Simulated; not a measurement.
# Cd2Cl2B2F8, PBE: a self-consistent calculation at fixed positions

Program: an electronic-structure code (development build), plane waves with its own PAW datasets. The cell is a known structure type with other elements put in, at an estimated volume. It was generated, and needn't be a real material.

## Input

Lengths are in Å, energies in eV and positions fractional. Keys for the starting density, mixing and convergence are left out.

```yaml
crystal:
  lattice:
    - [4.986461, 0.0, 0.0]
    - [0.0, 8.918974, 0.0]
    - [0.0, 0.0, 4.515284]
  atoms:
    - { symbol: Cd, position: [0.0, 0.70204, 0.9777] }
    - { symbol: Cd, position: [0.5, 0.29796, 0.4777] }
    - { symbol: Cl, position: [0.5, 0.51853, 0.9849] }
    - { symbol: Cl, position: [0.0, 0.48147, 0.4849] }
    - { symbol: B, position: [0.5, 0.8673, 0.403] }
    - { symbol: B, position: [0.0, 0.1327, 0.903] }
    - { symbol: F, position: [0.5, 0.8561, 0.1041] }
    - { symbol: F, position: [0.0, 0.1439, 0.6041] }
    - { symbol: F, position: [0.2811, 0.7988, 0.468] }
    - { symbol: F, position: [0.2189, 0.2012, 0.968] }
    - { symbol: F, position: [0.7189, 0.7988, 0.468] }
    - { symbol: F, position: [0.7811, 0.2012, 0.968] }
    - { symbol: F, position: [0.5, 0.0085, 0.477] }
    - { symbol: F, position: [0.0, 0.9915, 0.977] }
kpoints:
  mp_grid: { grid: [4, 2, 4], shift: [0.5, 0.5, 0.0] }
magnetization:
  spin_polarized: false
scf:
  occupations: { method: methfessel_paxton, width: 0.0221 }
  lower_state_search: "off"
hamiltonian:
  pseudopotentials: { kind: paw }
  xc: pbe
basis:
  ecutwfc: 420
```

## Result

- Free energy: -25452.6705 eV per cell, -1818.0479 eV per atom (its zero depends on the PAW datasets)
- Energy extrapolated to zero smearing: -25452.6705 eV per cell
- Valence electrons: 116
- k-points at the start of the run: 6
- Spin: not polarised

Electrons near each atom are the smooth valence density's integral over a sphere (radii in Å: Cd 1.40, Cl 1.28, B 1.15, F 0.96). The spheres may overlap, only waves up to 11 Å⁻¹ are summed, and the values aren't ionic charges.

| Atom | Electrons |
|---|---|
| Cd 1 | 18.19 |
| Cd 2 | 18.19 |
| Cl 3 | 6.12 |
| Cl 4 | 6.12 |
| B 5 | 8.22 |
| B 6 | 8.22 |
| F 7 | 6.90 |
| F 8 | 6.90 |
| F 9 | 6.94 |
| F 10 | 6.94 |
| F 11 | 6.94 |
| F 12 | 6.94 |
| F 13 | 6.92 |
| F 14 | 6.92 |

Long-wave Fourier components of the smooth valence density, as its integral over the cell times exp(-iG·r), in electrons:

| h k l | d, Å | Re | Im |
|---|---|---|---|
| 0 1 0 | 8.919 | 9.83 | 0.00 |
| 0 2 0 | 4.460 | -27.7 | 0.00 |
| 1 1 0 | 4.352 | 0.00 | 12.9 |
| 1 -1 0 | 4.352 | 0.00 | -12.9 |
| 0 1 1 | 4.029 | 7.62 | 13.9 |
| 0 1 -1 | 4.029 | -7.62 | 13.9 |
| 1 0 1 | 3.347 | 28.9 | 14.3 |
| 1 0 -1 | 3.347 | 28.9 | -14.3 |
| 1 2 0 | 3.324 | 0.00 | -29.4 |
| 1 -2 0 | 3.324 | 0.00 | 29.4 |
| 0 2 1 | 3.173 | 12.8 | -22.1 |
| 0 2 -1 | 3.173 | -12.8 | -22.1 |
| 1 1 1 | 3.134 | 7.32 | 6.57 |
| 1 1 -1 | 3.134 | 7.32 | -6.57 |

This state isn't known to be the ground state.
